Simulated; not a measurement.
# Ni2O2, PBE +U: a self-consistent calculation at fixed positions

Program: an electronic-structure code (development build), plane waves with its own PAW datasets. The cell is a known structure type with other elements put in, at an estimated volume. It was generated, and needn't be a real material.

## Input

Lengths are in Å, energies in eV and positions fractional. Keys for the starting density, mixing and convergence are left out.

```yaml
crystal:
  lattice:
    - [4.08615704, 2.04307852, 2.04307852]
    - [2.04307852, 4.08615704, 2.04307852]
    - [2.04307852, 2.04307852, 4.08615704]
  atoms:
    - { symbol: Ni, position: [0.0, 0.0, 0.0], spin: 2.0 }
    - { symbol: Ni, position: [0.5, 0.5, 0.5], spin: 2.0 }
    - { symbol: O, position: [0.25, 0.25, 0.25] }
    - { symbol: O, position: [0.75, 0.75, 0.75] }
kpoints:
  mp_grid: { grid: [7, 7, 7], shift: [0.0, 0.0, 0.0] }
magnetization:
  spin_polarized: true
scf:
  occupations: { method: fermi_dirac }
hamiltonian:
  pseudopotentials: { kind: paw }
  xc: pbe
  hubbard:
    sites: [{ species: Ni, l: d, u_eff: 4.26 }]
    projectors: all-electron-ortho-atomic
basis:
  ecutwfc: 420
```

## Result

- Free energy: -12809.9147 eV per cell, -3202.4787 eV per atom (its zero depends on the PAW datasets)
- Energy extrapolated to zero smearing: -12809.9147 eV per cell
- Valence electrons: 48
- k-points at the start of the run: 172 (the crystal's symmetry wasn't imposed)
- Spin: collinear
- Total spin moment of the cell: about 0.0 μB

Electrons near each atom are the smooth valence density's integral over a sphere (radii in Å: Ni 1.38, O 0.95). The spheres may overlap, only waves up to 11 Å⁻¹ are summed, and the values aren't ionic charges. The spin moments are the program's own, from other spheres that don't overlap.

| Atom | Electrons | Spin moment, μB |
|---|---|---|
| Ni 1 | 17.95 | 1.58 |
| Ni 2 | 17.95 | -1.58 |
| O 3 | 5.75 | 0.00 |
| O 4 | 5.75 | 0.00 |

Long-wave Fourier components of the smooth valence density, as its integral over the cell times exp(-iG·r), in electrons:

| h k l | d, Å | Re | Im |
|---|---|---|---|
| 0 1 1 | 2.359 | 16.3 | 0.00 |
| 1 0 1 | 2.359 | 16.3 | 0.00 |
| 1 1 0 | 2.359 | 16.3 | 0.00 |
| 2 2 2 | 2.359 | 16.3 | 0.00 |
| 1 1 2 | 2.043 | 27.5 | 0.00 |
| 1 2 1 | 2.043 | 27.5 | 0.00 |
| 2 1 1 | 2.043 | 27.5 | 0.00 |
| 0 1 -1 | 1.445 | 18.3 | 0.00 |
| 1 0 -1 | 1.445 | 18.3 | 0.00 |
| 1 -1 0 | 1.445 | 18.3 | 0.00 |
| 2 3 3 | 1.445 | 18.3 | 0.00 |
| 3 2 3 | 1.445 | 18.3 | 0.00 |
| 3 3 2 | 1.445 | 18.3 | 0.00 |
| 0 0 2 | 1.232 | 9.68 | 0.00 |

This state isn't known to be the ground state.
